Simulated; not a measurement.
# Th2Cl12Cs4, PBE: a self-consistent calculation at fixed positions

Program: an electronic-structure code (development build), plane waves with its own PAW datasets. The cell is disordered. It was generated, and needn't be a real material.

## Input

Lengths are in Å, energies in eV and positions fractional. Keys for the starting density, mixing and convergence are left out.

```yaml
crystal:
  lattice:
    - [7.243756, 0.649541, 0.927927]
    - [-0.118326, 9.568143, 1.458903]
    - [-0.338645, -0.253069, 9.10732]
  atoms:
    - { symbol: Th, position: [0.658728, 0.891349, 0.80333] }
    - { symbol: Th, position: [0.354673, 0.187993, 0.97091] }
    - { symbol: Cl, position: [0.225207, 0.891535, 0.909816] }
    - { symbol: Cl, position: [0.55104, 0.793498, 0.339451] }
    - { symbol: Cl, position: [0.877613, 0.152796, 0.6631] }
    - { symbol: Cl, position: [0.644917, 0.038841, 0.357804] }
    - { symbol: Cl, position: [0.780783, 0.559311, 0.5432] }
    - { symbol: Cl, position: [0.752245, 0.085998, 0.081889] }
    - { symbol: Cl, position: [0.281321, 0.969894, 0.264505] }
    - { symbol: Cl, position: [0.928856, 0.639148, 0.239019] }
    - { symbol: Cl, position: [0.984658, 0.798432, 0.486264] }
    - { symbol: Cl, position: [0.965944, 0.900723, 0.21515] }
    - { symbol: Cl, position: [0.312549, 0.9517, 0.544831] }
    - { symbol: Cl, position: [0.890849, 0.271679, 0.894877] }
    - { symbol: Cs, position: [0.452081, 0.322392, 0.536806] }
    - { symbol: Cs, position: [0.980045, 0.276318, 0.298299] }
    - { symbol: Cs, position: [0.538604, 0.546473, 0.094483] }
    - { symbol: Cs, position: [0.085588, 0.585252, 0.809584] }
kpoints:
  mp_grid: { grid: [3, 2, 2], shift: [0.0, 0.5, 0.5] }
magnetization:
  spin_polarized: false
scf:
  occupations: { method: fermi_dirac }
  lower_state_search: "off"
hamiltonian:
  pseudopotentials: { kind: paw }
  xc: pbe
basis:
  ecutwfc: 420
```

## Result

- Free energy: -62109.8411 eV per cell, -3450.5467 eV per atom (its zero depends on the PAW datasets)
- Energy extrapolated to zero smearing: -62109.4826 eV per cell
- Valence electrons: 144
- k-points at the start of the run: 6
- Spin: not polarised

Electrons near each atom are the smooth valence density's integral over a sphere (radii in Å: Th 1.40, Cl 1.28, Cs 1.40). The spheres may overlap, only waves up to 11 Å⁻¹ are summed, and the values aren't ionic charges.

| Atom | Electrons |
|---|---|
| Th 1 | 8.32 |
| Th 2 | 8.36 |
| Cl 3 | 6.13 |
| Cl 4 | 6.09 |
| Cl 5 | 6.16 |
| Cl 6 | 6.14 |
| Cl 7 | 6.12 |
| Cl 8 | 6.14 |
| Cl 9 | 6.08 |
| Cl 10 | 6.13 |
| Cl 11 | 6.08 |
| Cl 12 | 6.09 |
| Cl 13 | 6.09 |
| Cl 14 | 6.18 |
| Cs 15 | 6.67 |
| Cs 16 | 6.69 |
| Cs 17 | 6.67 |
| Cs 18 | 6.68 |

Long-wave Fourier components of the smooth valence density, as its integral over the cell times exp(-iG·r), in electrons:

| h k l | d, Å | Re | Im |
|---|---|---|---|
| 0 1 0 | 9.571 | 24.6 | 2.91 |
| 0 0 1 | 9.021 | -0.03 | -8.42 |
| 1 0 0 | 7.277 | 5.20 | 11.7 |
| 0 1 1 | 6.982 | 7.23 | -12.9 |
| 0 1 -1 | 6.214 | -5.23 | -3.37 |
| 1 1 0 | 6.045 | -6.33 | -1.96 |
| 1 0 1 | 5.888 | 2.07 | -5.83 |
| 1 -1 0 | 5.570 | -7.31 | -7.31 |
| 1 0 -1 | 5.463 | -4.09 | -5.31 |
| 1 1 1 | 5.374 | 0.02 | 0.43 |
| 0 2 0 | 4.785 | 1.73 | 1.09 |
| 1 -1 -1 | 4.759 | 3.59 | 14.9 |
| 1 1 -1 | 4.731 | 6.91 | 1.78 |
| 1 -1 1 | 4.720 | -4.57 | 0.66 |

This state isn't known to be the ground state.
